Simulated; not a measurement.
# Se2Cu3Cl2O6, r2SCAN: a self-consistent calculation at fixed positions

Program: an electronic-structure code (development build), plane waves with its own PAW datasets. The cell is strained, with displaced atoms. It was generated, and needn't be a real material.

## Input

Lengths are in Å, energies in eV and positions fractional. Keys for the starting density, mixing and convergence are left out.

```yaml
crystal:
  lattice:
    - [4.340693, 2.964338, 0.006141]
    - [4.440044, -3.10711, 0.075152]
    - [2.513079, 0.037055, -6.974558]
  atoms:
    - { symbol: Se, position: [0.845372, 0.848473, 0.729069] }
    - { symbol: Se, position: [0.151771, 0.143374, 0.271112] }
    - { symbol: Cu, position: [0.996458, 0.008702, 0.99104] }
    - { symbol: Cu, position: [0.433979, 0.4445, 0.815568] }
    - { symbol: Cu, position: [0.552309, 0.560561, 0.188706] }
    - { symbol: Cl, position: [0.288095, 0.288118, 0.62822] }
    - { symbol: Cl, position: [0.710571, 0.722349, 0.365321] }
    - { symbol: O, position: [0.723261, 0.107111, 0.847399] }
    - { symbol: O, position: [0.886506, 0.257823, 0.147652] }
    - { symbol: O, position: [0.277099, 0.889749, 0.147334] }
    - { symbol: O, position: [0.126054, 0.723334, 0.845896] }
    - { symbol: O, position: [0.344921, 0.352502, 0.142203] }
    - { symbol: O, position: [0.64934, 0.648698, 0.868971] }
kpoints:
  mp_grid: { grid: [4, 4, 3], shift: [0.5, 0.0, 0.5] }
magnetization:
  spin_polarized: false
scf:
  occupations: { method: fermi_dirac }
  lower_state_search: "off"
hamiltonian:
  pseudopotentials: { kind: paw }
  xc: r2scan
basis:
  ecutwfc: 500
```

## Result

- Free energy: -36421.9863 eV per cell, -2801.6913 eV per atom (its zero depends on the PAW datasets)
- Energy extrapolated to zero smearing: -36421.9263 eV per cell
- Valence electrons: 139
- k-points at the start of the run: 24
- Spin: not polarised

Electrons near each atom are the smooth valence density's integral over a sphere (radii in Å: Se 1.40, Cu 1.40, Cl 1.28, O 0.95). The spheres may overlap, only waves up to 11 Å⁻¹ are summed, and the values aren't ionic charges.

| Atom | Electrons |
|---|---|
| Se 1 | 16.64 |
| Se 2 | 16.71 |
| Cu 3 | 19.33 |
| Cu 4 | 19.18 |
| Cu 5 | 19.03 |
| Cl 6 | 6.24 |
| Cl 7 | 6.25 |
| O 8 | 5.87 |
| O 9 | 5.83 |
| O 10 | 5.86 |
| O 11 | 5.83 |
| O 12 | 5.78 |
| O 13 | 5.79 |

Long-wave Fourier components of the smooth valence density, as its integral over the cell times exp(-iG·r), in electrons:

| h k l | d, Å | Re | Im |
|---|---|---|---|
| 0 0 1 | 6.996 | 40.2 | 0.61 |
| 0 1 0 | 4.987 | -0.27 | 0.11 |
| 1 0 0 | 4.808 | -2.23 | -1.26 |
| 0 1 1 | 4.460 | -7.59 | -0.66 |
| 1 0 1 | 4.418 | -7.74 | 1.13 |
| 1 1 1 | 4.230 | -16.2 | -0.90 |
| 1 1 0 | 4.142 | 31.4 | 0.23 |
| 0 1 -1 | 3.753 | 14.6 | -0.61 |
| 1 0 -1 | 3.624 | 14.3 | -1.42 |
| 0 0 2 | 3.498 | -36.6 | 2.16 |
| 1 1 2 | 3.255 | -7.39 | 0.21 |
| 1 0 2 | 3.161 | 16.3 | 2.14 |
| 0 1 2 | 3.143 | 15.0 | -0.73 |
| 1 1 -1 | 3.138 | 79.1 | -0.29 |

This state isn't known to be the ground state.
